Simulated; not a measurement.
# Ag2Fe2S4, PBE: a self-consistent calculation at fixed positions

Program: an electronic-structure code (development build), plane waves with its own PAW datasets. The cell is strained, with displaced atoms. It was generated, and needn't be a real material.

## Input

Lengths are in Å, energies in eV and positions fractional. Keys for the starting density, mixing and convergence are left out.

```yaml
crystal:
  lattice:
    - [-0.008293, 5.21515, 0.00042]
    - [5.218797, -0.008293, -0.013833]
    - [2.619052, 2.603009, -5.233993]
  atoms:
    - { symbol: Ag, position: [0.031801, 0.990673, 0.983766] }
    - { symbol: Ag, position: [0.72577, 0.237787, 0.51581] }
    - { symbol: Fe, position: [0.477296, 0.475277, 0.005156] }
    - { symbol: Fe, position: [0.220759, 0.721528, 0.506616] }
    - { symbol: S, position: [0.38868, 0.416267, 0.735826] }
    - { symbol: S, position: [0.583226, 0.130581, 0.241562] }
    - { symbol: S, position: [0.861591, 0.848224, 0.750859] }
    - { symbol: S, position: [0.161064, 0.63805, 0.235719] }
kpoints:
  mp_grid: { grid: [4, 4, 4], shift: [0.0, 0.5, 0.5] }
magnetization:
  spin_polarized: false
scf:
  occupations: { method: fermi_dirac }
  lower_state_search: "off"
hamiltonian:
  pseudopotentials: { kind: paw }
  xc: pbe
basis:
  ecutwfc: 420
```

## Result

- Free energy: -27750.4431 eV per cell, -3468.8054 eV per atom (its zero depends on the PAW datasets)
- Energy extrapolated to zero smearing: -27750.3240 eV per cell
- Valence electrons: 94
- k-points at the start of the run: 32
- Spin: not polarised

Electrons near each atom are the smooth valence density's integral over a sphere (radii in Å: Ag 1.40, Fe 1.40, S 1.32). The spheres may overlap, only waves up to 11 Å⁻¹ are summed, and the values aren't ionic charges.

| Atom | Electrons |
|---|---|
| Ag 1 | 18.38 |
| Ag 2 | 18.39 |
| Fe 3 | 16.35 |
| Fe 4 | 16.17 |
| S 5 | 5.80 |
| S 6 | 5.54 |
| S 7 | 5.60 |
| S 8 | 5.75 |

Long-wave Fourier components of the smooth valence density, as its integral over the cell times exp(-iG·r), in electrons:

| h k l | d, Å | Re | Im |
|---|---|---|---|
| 0 0 1 | 5.227 | 0.27 | 3.42 |
| 0 1 1 | 4.679 | 3.22 | 2.02 |
| 1 0 0 | 4.667 | 0.05 | -3.92 |
| 1 0 1 | 4.666 | -0.72 | -4.23 |
| 0 1 0 | 4.659 | -0.08 | -1.96 |
| 1 -1 0 | 3.695 | -0.31 | -5.18 |
| 1 1 1 | 3.683 | 0.31 | -2.84 |
| 1 -1 -1 | 3.023 | 47.3 | -11.9 |
| 1 1 2 | 3.016 | 48.1 | -3.23 |
| 1 -1 1 | 3.012 | 46.7 | 6.96 |
| 1 1 0 | 3.006 | 46.8 | 18.5 |
| 0 1 2 | 2.905 | -1.37 | 0.74 |
| 1 0 -1 | 2.898 | 2.60 | -7.09 |
| 1 0 2 | 2.897 | 3.43 | 1.20 |

This state isn't known to be the ground state.
